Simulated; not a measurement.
# La4Pb2Zn10, r2SCAN: a self-consistent calculation at fixed positions

Program: an electronic-structure code (development build), plane waves with its own PAW datasets. The cell is strained, with displaced atoms. It was generated, and needn't be a real material.

## Input

Lengths are in Å, energies in eV and positions fractional. Keys for the starting density, mixing and convergence are left out.

```yaml
crystal:
  lattice:
    - [4.505157, 0.089756, 0.048435]
    - [2.086689, -8.377632, 0.074528]
    - [-0.097531, 0.054813, -8.985872]
  atoms:
    - { symbol: La, position: [0.789053, 0.410623, 0.754313] }
    - { symbol: La, position: [0.193614, 0.596063, 0.247009] }
    - { symbol: La, position: [0.010027, 0.998249, 0.992458] }
    - { symbol: La, position: [0.989888, 0.99807, 0.502435] }
    - { symbol: Pb, position: [0.432461, 0.108675, 0.754006] }
    - { symbol: Pb, position: [0.553225, 0.892254, 0.247899] }
    - { symbol: Zn, position: [0.18496, 0.632445, 0.891192] }
    - { symbol: Zn, position: [0.810409, 0.373693, 0.394914] }
    - { symbol: Zn, position: [0.806859, 0.370409, 0.113975] }
    - { symbol: Zn, position: [0.191431, 0.631211, 0.611474] }
    - { symbol: Zn, position: [0.333192, 0.317573, 0.990398] }
    - { symbol: Zn, position: [0.668266, 0.688084, 0.483673] }
    - { symbol: Zn, position: [0.656033, 0.690846, 0.00928] }
    - { symbol: Zn, position: [0.351816, 0.314755, 0.517045] }
    - { symbol: Zn, position: [0.615612, 0.786245, 0.752305] }
    - { symbol: Zn, position: [0.391728, 0.211077, 0.246051] }
kpoints:
  mp_grid: { grid: [4, 2, 2], shift: [0.0, 0.0, 0.5] }
magnetization:
  spin_polarized: false
scf:
  occupations: { method: fermi_dirac, width: 0.0602 }
  lower_state_search: "off"
hamiltonian:
  pseudopotentials: { kind: paw }
  xc: r2scan
basis:
  ecutwfc: 500
```

## Result

- Free energy: -82164.4995 eV per cell, -5135.2812 eV per atom (its zero depends on the PAW datasets)
- Energy extrapolated to zero smearing: -82164.4700 eV per cell
- Valence electrons: 192
- k-points at the start of the run: 8
- Spin: not polarised

Electrons near each atom are the smooth valence density's integral over a sphere (radii in Å: La 1.40, Pb 1.40, Zn 1.40). The spheres may overlap, only waves up to 11 Å⁻¹ are summed, and the values aren't ionic charges.

| Atom | Electrons |
|---|---|
| La 1 | 8.26 |
| La 2 | 8.25 |
| La 3 | 8.15 |
| La 4 | 8.14 |
| Pb 5 | 12.34 |
| Pb 6 | 12.33 |
| Zn 7 | 11.41 |
| Zn 8 | 11.38 |
| Zn 9 | 11.38 |
| Zn 10 | 11.38 |
| Zn 11 | 11.43 |
| Zn 12 | 11.41 |
| Zn 13 | 11.45 |
| Zn 14 | 11.40 |
| Zn 15 | 11.31 |
| Zn 16 | 11.28 |

Long-wave Fourier components of the smooth valence density, as its integral over the cell times exp(-iG·r), in electrons:

| h k l | d, Å | Re | Im |
|---|---|---|---|
| 0 0 1 | 8.984 | 1.18 | 0.75 |
| 0 1 0 | 8.417 | -20.6 | 1.23 |
| 0 1 -1 | 6.182 | 14.4 | -0.03 |
| 0 1 1 | 6.104 | -13.5 | 0.42 |
| 0 0 2 | 4.492 | 6.46 | 0.25 |
| 1 0 0 | 4.393 | -24.1 | 0.19 |
| 1 1 0 | 4.306 | -24.8 | 0.38 |
| 0 2 0 | 4.208 | -26.0 | 0.79 |
| 0 1 -2 | 3.984 | -15.9 | -0.33 |
| 1 0 -1 | 3.975 | -9.23 | -2.57 |
| 0 1 2 | 3.942 | -19.7 | 0.69 |
| 1 1 -1 | 3.921 | 6.97 | -1.40 |
| 1 0 1 | 3.918 | 8.78 | -1.56 |
| 1 1 1 | 3.847 | -9.01 | -0.43 |

This state isn't known to be the ground state.
